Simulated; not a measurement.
# SbNi2O6Nd, PBE: a self-consistent calculation at fixed positions

Program: an electronic-structure code (development build), plane waves with its own PAW datasets. The cell is a known structure type with other elements put in, at an estimated volume. It was generated, and needn't be a real material.

## Input

Lengths are in Å, energies in eV and positions fractional. Keys for the starting density, mixing and convergence are left out.

```yaml
crystal:
  lattice:
    - [0.0, 3.797216, 3.797216]
    - [3.797216, 0.0, 3.797216]
    - [3.797216, 3.797216, 0.0]
  atoms:
    - { symbol: Sb, position: [0.0, 0.0, 0.0] }
    - { symbol: Ni, position: [0.25, 0.25, 0.25] }
    - { symbol: Ni, position: [0.75, 0.75, 0.75] }
    - { symbol: O, position: [0.765, 0.235, 0.235] }
    - { symbol: O, position: [0.235, 0.765, 0.235] }
    - { symbol: O, position: [0.235, 0.765, 0.765] }
    - { symbol: O, position: [0.765, 0.235, 0.765] }
    - { symbol: O, position: [0.235, 0.235, 0.765] }
    - { symbol: O, position: [0.765, 0.765, 0.235] }
    - { symbol: Nd, position: [0.5, 0.5, 0.5] }
kpoints:
  mp_grid: { grid: [4, 4, 4], shift: [0.0, 0.0, 0.0] }
magnetization:
  spin_polarized: false
scf:
  occupations: { method: fermi_dirac }
  lower_state_search: "off"
hamiltonian:
  pseudopotentials: { kind: paw }
  xc: pbe
basis:
  ecutwfc: 420
```

## Result

- Free energy: -28887.8272 eV per cell, -2888.7827 eV per atom (its zero depends on the PAW datasets)
- Energy extrapolated to zero smearing: -28887.5283 eV per cell
- Valence electrons: 101
- k-points at the start of the run: 8
- Spin: not polarised

Electrons near each atom are the smooth valence density's integral over a sphere (radii in Å: Sb 1.40, Ni 1.38, O 0.95, Nd 1.40). The spheres may overlap, only waves up to 11 Å⁻¹ are summed, and the values aren't ionic charges.

| Atom | Electrons |
|---|---|
| Sb 1 | 16.30 |
| Ni 2 | 16.86 |
| Ni 3 | 16.86 |
| O 4 | 5.91 |
| O 5 | 5.91 |
| O 6 | 5.91 |
| O 7 | 5.91 |
| O 8 | 5.91 |
| O 9 | 5.91 |
| Nd 10 | 12.77 |

Long-wave Fourier components of the smooth valence density, as its integral over the cell times exp(-iG·r), in electrons:

| h k l | d, Å | Re | Im |
|---|---|---|---|
| 0 0 1 | 4.385 | 4.64 | 0.00 |
| 0 1 0 | 4.385 | 4.64 | 0.00 |
| 1 0 0 | 4.385 | 4.64 | 0.00 |
| 1 1 1 | 4.385 | 4.64 | 0.00 |
| 0 1 1 | 3.797 | -0.75 | 0.00 |
| 1 0 1 | 3.797 | -0.75 | 0.00 |
| 1 1 0 | 3.797 | -0.75 | 0.00 |
| 0 1 -1 | 2.685 | 31.2 | 0.00 |
| 1 0 -1 | 2.685 | 31.2 | 0.00 |
| 1 1 2 | 2.685 | 31.2 | 0.00 |
| 1 2 1 | 2.685 | 31.2 | 0.00 |
| 1 -1 0 | 2.685 | 31.2 | 0.00 |
| 2 1 1 | 2.685 | 31.2 | 0.00 |
| 1 2 2 | 2.290 | 2.10 | 0.00 |

This state isn't known to be the ground state.
